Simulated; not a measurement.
# Co2C4H2, r2SCAN: a self-consistent calculation at fixed positions

Program: an electronic-structure code (development build), plane waves with its own PAW datasets. The cell is a known structure type with other elements put in, at an estimated volume. It was generated, and needn't be a real material.

## Input

Lengths are in Å, energies in eV and positions fractional. Keys for the starting density, mixing and convergence are left out.

```yaml
crystal:
  lattice:
    - [-3.880737, 0.0, 0.0]
    - [0.0, 0.0, 3.068489]
    - [0.0, 6.272353, 1.534245]
  atoms:
    - { symbol: Co, position: [0.75, 0.322, 0.356] }
    - { symbol: Co, position: [0.25, 0.678, 0.644] }
    - { symbol: C, position: [0.75, 0.718, 0.564] }
    - { symbol: C, position: [0.25, 0.282, 0.436] }
    - { symbol: C, position: [0.75, 0.925, 0.15] }
    - { symbol: C, position: [0.25, 0.075, 0.85] }
    - { symbol: H, position: [0.0, 0.0, 0.0] }
    - { symbol: H, position: [0.5, 0.0, 0.0] }
kpoints:
  mp_grid: { grid: [5, 6, 3], shift: [0.5, 0.5, 0.5] }
magnetization:
  spin_polarized: false
scf:
  occupations: { method: gaussian, width: 0.1729 }
  lower_state_search: "off"
hamiltonian:
  pseudopotentials: { kind: paw }
  xc: r2scan
basis:
  ecutwfc: 500
```

## Result

- Free energy: -11290.2256 eV per cell, -1411.2782 eV per atom (its zero depends on the PAW datasets)
- Energy extrapolated to zero smearing: -11290.1968 eV per cell
- Valence electrons: 52
- k-points at the start of the run: 27
- Spin: not polarised

Electrons near each atom are the smooth valence density's integral over a sphere (radii in Å: Co 1.39, C 1.06, H 0.66). The spheres may overlap, only waves up to 11 Å⁻¹ are summed, and the values aren't ionic charges.

| Atom | Electrons |
|---|---|
| Co 1 | 17.55 |
| Co 2 | 17.55 |
| C 3 | 3.55 |
| C 4 | 3.55 |
| C 5 | 3.59 |
| C 6 | 3.59 |
| H 7 | 0.75 |
| H 8 | 0.75 |

Long-wave Fourier components of the smooth valence density, as its integral over the cell times exp(-iG·r), in electrons:

| h k l | d, Å | Re | Im |
|---|---|---|---|
| 0 0 1 | 6.272 | -19.9 | 0.00 |
| 1 0 1 | 3.300 | 22.7 | 0.00 |
| 1 0 -1 | 3.300 | -22.7 | 0.00 |
| 0 0 2 | 3.136 | -3.06 | 0.00 |
| 0 1 0 | 2.981 | -6.72 | 0.00 |
| 0 1 1 | 2.981 | -6.72 | 0.00 |
| 0 1 2 | 2.474 | 25.3 | 0.00 |
| 0 1 -1 | 2.474 | 25.3 | 0.00 |
| 1 0 2 | 2.439 | -15.9 | 0.00 |
| 1 0 -2 | 2.439 | 15.9 | 0.00 |
| 1 1 0 | 2.364 | 15.0 | 0.00 |
| 1 1 1 | 2.364 | -15.0 | 0.00 |
| 1 -1 0 | 2.364 | -15.0 | 0.00 |
| 1 -1 -1 | 2.364 | 15.0 | 0.00 |

This state isn't known to be the ground state.
